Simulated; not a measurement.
# TaCuP2, HSE06: a self-consistent calculation at fixed positions

Program: an electronic-structure code (development build), plane waves with its own PAW datasets. The cell is a known structure type with other elements put in, at an estimated volume. It was generated, and needn't be a real material.

## Input

Lengths are in Å, energies in eV and positions fractional. Keys for the starting density, mixing and convergence are left out.

```yaml
crystal:
  lattice:
    - [3.59996, 0.0, 0.0]
    - [-1.79998, 3.117662, 0.0]
    - [0.0, -2.078437, 6.672634]
  atoms:
    - { symbol: Ta, position: [0.5, 0.0, 0.5] }
    - { symbol: Cu, position: [0.0, 0.0, 0.0] }
    - { symbol: P, position: [0.119, 0.238, 0.357] }
    - { symbol: P, position: [0.881, 0.762, 0.643] }
kpoints:
  mp_grid: { grid: [4, 4, 2], shift: [0, 0, 0] }
magnetization:
  spin_polarized: false
scf:
  occupations: { method: fermi_dirac }
hamiltonian:
  pseudopotentials: { kind: paw }
  xc: hse06
basis:
  ecutwfc: 420
```

## Result

The hybrid ran on the mesh above. Its free energy and density were then corrected to a 6×6×3 mesh, by adding the change that a PBE run showed between the two meshes.

- Free energy: -18066.3230 eV per cell, -4516.5808 eV per atom (its zero depends on the PAW datasets)
- Valence electrons: 42
- k-points at the start of the run: 14
- Spin: not polarised

Electrons near each atom are the smooth valence density's integral over a sphere (radii in Å: Ta 1.40, Cu 1.40, P 1.39). The spheres may overlap, only waves up to 11 Å⁻¹ are summed, and the values aren't ionic charges.

| Atom | Electrons |
|---|---|
| Ta 1 | 12.06 |
| Cu 2 | 18.27 |
| P 3 | 5.36 |
| P 4 | 5.36 |

Long-wave Fourier components of the smooth valence density, as its integral over the cell times exp(-iG·r), in electrons:

| h k l | d, Å | Re | Im |
|---|---|---|---|
| 0 0 1 | 6.673 | 1.68 | 0.00 |
| 0 0 2 | 3.336 | 21.5 | 0.00 |
| 0 1 -1 | 3.080 | 10.8 | 0.00 |
| 1 0 0 | 3.080 | 10.8 | 0.00 |
| 1 -1 0 | 3.080 | 10.8 | 0.00 |
| 0 1 0 | 2.977 | 21.3 | 0.00 |
| 1 0 -1 | 2.977 | 21.3 | 0.00 |
| 1 -1 1 | 2.977 | 21.3 | 0.00 |
| 0 1 -2 | 2.646 | 16.7 | 0.00 |
| 1 0 1 | 2.646 | 16.7 | 0.00 |
| 1 -1 -1 | 2.646 | 16.7 | 0.00 |
| 0 1 1 | 2.460 | 6.49 | 0.00 |
| 1 0 -2 | 2.460 | 6.48 | 0.00 |
| 1 -1 2 | 2.460 | 6.48 | 0.00 |

This state isn't known to be the ground state.
